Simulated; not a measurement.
# SbMn3, HSE06: a self-consistent calculation at fixed positions

Program: an electronic-structure code (development build), plane waves with its own PAW datasets. The cell is a crystal's, with a point defect. It was generated, and needn't be a real material.

## Input

Lengths are in Å, energies in eV and positions fractional. Keys for the starting density, mixing and convergence are left out.

```yaml
crystal:
  lattice:
    - [3.925762, 0.032954, 0.028777]
    - [0.032954, 3.926573, -0.002305]
    - [0.028777, -0.002305, 3.976805]
  atoms:
    - { symbol: Sb, position: [0.029706, 0.478655, 0.507693] }
    - { symbol: Mn, position: [0.529114, 0.94365, 0.567487], spin: 4.5 }
    - { symbol: Mn, position: [0.490029, 0.548996, 0.994371], spin: 4.5 }
    - { symbol: Mn, position: [0.969235, 0.079693, 0.948386], spin: 4.5 }
kpoints:
  mp_grid: { grid: [5, 5, 5], shift: [0, 0, 0] }
magnetization:
  spin_polarized: true
scf:
  occupations: { method: gaussian, width: 0.0102 }
hamiltonian:
  pseudopotentials: { kind: paw }
  xc: hse06
basis:
  ecutwfc: 420
```

## Result

- Free energy: -18181.2063 eV per cell, -4545.3016 eV per atom (its zero depends on the PAW datasets)
- Energy extrapolated to zero smearing: -18181.2062 eV per cell
- Valence electrons: 60
- k-points at the start of the run: 63
- Spin: collinear
- Total spin moment of the cell: about 3.5 μB

Electrons near each atom are the smooth valence density's integral over a sphere (radii in Å: Sb 1.40, Mn 1.40). The spheres may overlap, only waves up to 11 Å⁻¹ are summed, and the values aren't ionic charges. The spin moments are the program's own, from other spheres that don't overlap.

| Atom | Electrons | Spin moment, μB |
|---|---|---|
| Sb 1 | 13.56 | 0.00 |
| Mn 2 | 14.56 | -3.74 |
| Mn 3 | 14.51 | 3.65 |
| Mn 4 | 14.68 | 3.39 |

Long-wave Fourier components of the smooth valence density, as its integral over the cell times exp(-iG·r), in electrons:

| h k l | d, Å | Re | Im |
|---|---|---|---|
| 0 0 1 | 3.977 | 1.69 | 9.76 |
| 0 1 0 | 3.926 | -0.37 | 0.54 |
| 1 0 0 | 3.925 | -1.31 | 1.74 |
| 1 0 1 | 2.814 | -1.36 | 0.27 |
| 1 1 0 | 2.799 | 0.95 | -6.72 |
| 0 1 -1 | 2.796 | -1.37 | -9.52 |
| 0 1 1 | 2.792 | -1.23 | 2.29 |
| 1 0 -1 | 2.773 | 1.24 | 1.94 |
| 1 -1 0 | 2.753 | 0.37 | 17.5 |
| 1 1 1 | 2.299 | 32.0 | -4.45 |
| 1 1 -1 | 2.279 | 28.8 | -2.70 |
| 1 -1 1 | 2.275 | 23.2 | 1.19 |
| 1 -1 -1 | 2.252 | 30.5 | 3.02 |
| 0 0 2 | 1.988 | 24.1 | -1.02 |

This state isn't known to be the ground state.
